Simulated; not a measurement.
# Bi2O4Br2Sr2, PBE: a self-consistent calculation at fixed positions

Program: an electronic-structure code (development build), plane waves with its own PAW datasets. The cell is strained, with displaced atoms. It was generated, and needn't be a real material.

## Input

Lengths are in Å, energies in eV and positions fractional. Keys for the starting density, mixing and convergence are left out.

```yaml
crystal:
  lattice:
    - [5.83919, 0.00321, -0.002317]
    - [2.916026, -6.514835, 0.003066]
    - [0.002268, 0.00372, -5.739392]
  atoms:
    - { symbol: Bi, position: [0.069873, 0.851862, 0.79519] }
    - { symbol: Bi, position: [0.937788, 0.161771, 0.255542] }
    - { symbol: O, position: [0.184632, 0.014861, 0.995662] }
    - { symbol: O, position: [0.737024, 0.966526, 0.469151] }
    - { symbol: O, position: [0.759795, 0.021038, 0.982091] }
    - { symbol: O, position: [0.247074, 0.993233, 0.528199] }
    - { symbol: Br, position: [0.71022, 0.524248, 0.739576] }
    - { symbol: Br, position: [0.192433, 0.547134, 0.235462] }
    - { symbol: Sr, position: [0.372971, 0.24404, 0.725337] }
    - { symbol: Sr, position: [0.577006, 0.7708, 0.209959] }
kpoints:
  mp_grid: { grid: [4, 3, 3], shift: [0.0, 0.0, 0.0] }
magnetization:
  spin_polarized: false
scf:
  occupations: { method: fermi_dirac }
  lower_state_search: "off"
hamiltonian:
  pseudopotentials: { kind: paw }
  xc: pbe
basis:
  ecutwfc: 420
```

## Result

- Free energy: -39724.6678 eV per cell, -3972.4668 eV per atom (its zero depends on the PAW datasets)
- Energy extrapolated to zero smearing: -39724.6678 eV per cell
- Valence electrons: 88
- k-points at the start of the run: 19
- Spin: not polarised

Electrons near each atom are the smooth valence density's integral over a sphere (radii in Å: Bi 1.40, O 0.95, Br 1.40, Sr 1.40). The spheres may overlap, only waves up to 11 Å⁻¹ are summed, and the values aren't ionic charges.

| Atom | Electrons |
|---|---|
| Bi 1 | 13.09 |
| Bi 2 | 12.78 |
| O 3 | 5.83 |
| O 4 | 5.51 |
| O 5 | 5.69 |
| O 6 | 5.59 |
| Br 7 | 6.10 |
| Br 8 | 6.10 |
| Sr 9 | 7.99 |
| Sr 10 | 8.03 |

Long-wave Fourier components of the smooth valence density, as the integral over the cell of the density times exp(-iG·r), in electrons:

| h k l | d, Å | Re | Im |
|---|---|---|---|
| 0 1 0 | 6.516 | 27.1 | 2.17 |
| 0 0 1 | 5.739 | 3.83 | 0.41 |
| 1 0 0 | 5.331 | 12.5 | -1.60 |
| 1 1 0 | 5.327 | 11.8 | -2.30 |
| 0 1 -1 | 4.310 | 5.19 | 2.36 |
| 0 1 1 | 4.304 | -1.86 | 3.18 |
| 1 0 1 | 3.908 | 12.6 | -2.00 |
| 1 1 1 | 3.905 | -3.47 | 1.22 |
| 1 1 -1 | 3.904 | 14.8 | 0.14 |
| 1 0 -1 | 3.904 | -3.87 | 1.71 |
| 1 -1 0 | 3.487 | 10.3 | 1.36 |
| 1 2 0 | 3.484 | 8.05 | -0.15 |
| 0 2 0 | 3.258 | 7.93 | -1.19 |
| 1 -1 1 | 2.982 | 30.2 | 4.73 |

This state isn't known to be the ground state.
